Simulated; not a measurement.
# ReO6MgSr2, PBEsol: a self-consistent calculation at fixed positions

Program: an electronic-structure code (development build), plane waves with its own PAW datasets. The cell is strained, with displaced atoms. It was generated, and needn't be a real material.

## Input

Lengths are in Å, energies in eV and positions fractional. Keys for the starting density, mixing and convergence are left out.

```yaml
crystal:
  lattice:
    - [-0.004804, 5.431836, 0.00662]
    - [5.42045, -0.004804, -0.012987]
    - [2.717058, 2.708808, -3.865237]
  atoms:
    - { symbol: Re, position: [0.042276, 0.997576, 0.964883] }
    - { symbol: O, position: [0.246223, 0.175554, 0.020103] }
    - { symbol: O, position: [0.284503, 0.729428, 0.958046] }
    - { symbol: O, position: [0.746294, 0.772506, 0.984911] }
    - { symbol: O, position: [0.77108, 0.1945, 0.017888] }
    - { symbol: Mg, position: [0.502667, 0.488038, 0.026808] }
    - { symbol: O, position: [0.248761, 0.257883, 0.508437] }
    - { symbol: O, position: [0.735968, 0.750215, 0.540638] }
    - { symbol: Sr, position: [0.723159, 0.268087, 0.481617] }
    - { symbol: Sr, position: [0.23199, 0.758465, 0.523431] }
kpoints:
  mp_grid: { grid: [4, 4, 5], shift: [0.5, 0.5, 0.5] }
magnetization:
  spin_polarized: true
  magnetic_field: 34.49
scf:
  occupations: { method: fermi_dirac }
hamiltonian:
  pseudopotentials: { kind: paw }
  xc: pbesol
basis:
  ecutwfc: 420
```

## Result

- Free energy: -23005.4497 eV per cell, -2300.5450 eV per atom (its zero depends on the PAW datasets)
- Energy extrapolated to zero smearing: -23005.3833 eV per cell
- Valence electrons: 81
- k-points at the start of the run: 40
- Spin: collinear
- Total spin moment of the cell: about 0.6 μB

Electrons near each atom are the smooth valence density's integral over a sphere (radii in Å: Re 1.40, O 0.95, Mg 1.40, Sr 1.40). The spheres may overlap, only waves up to 11 Å⁻¹ are summed, and the values aren't ionic charges. The spin moments are the program's own, from other spheres that don't overlap.

| Atom | Electrons | Spin moment, μB |
|---|---|---|
| Re 1 | 15.57 | 0.17 |
| O 2 | 5.92 | 0.02 |
| O 3 | 5.78 | 0.04 |
| O 4 | 5.77 | 0.01 |
| O 5 | 5.81 | 0.03 |
| Mg 6 | 10.95 | 0.00 |
| O 7 | 5.90 | 0.03 |
| O 8 | 5.67 | 0.00 |
| Sr 9 | 8.13 | 0.00 |
| Sr 10 | 8.15 | 0.00 |

Long-wave Fourier components of the smooth valence density, as its integral over the cell times exp(-iG·r), in electrons:

| h k l | d, Å | Re | Im |
|---|---|---|---|
| 1 0 0 | 4.448 | 0.98 | -2.50 |
| 0 1 1 | 4.447 | 1.40 | 3.59 |
| 1 0 1 | 4.438 | 4.55 | 1.14 |
| 0 1 0 | 4.427 | 6.22 | 0.66 |
| 0 0 1 | 3.862 | 15.6 | 3.26 |
| 1 -1 0 | 3.840 | 16.2 | -2.66 |
| 1 1 1 | 3.833 | 16.3 | -3.28 |
| 1 -1 -1 | 2.730 | 13.7 | 0.03 |
| 1 1 2 | 2.723 | 13.3 | 2.53 |
| 1 1 0 | 2.718 | 14.0 | -2.09 |
| 1 -1 1 | 2.716 | 13.2 | 1.72 |
| 2 0 1 | 2.716 | 13.3 | 0.03 |
| 0 2 1 | 2.710 | 15.8 | -8.25 |
| 0 1 2 | 2.330 | 0.74 | 3.03 |

This state isn't known to be the ground state.
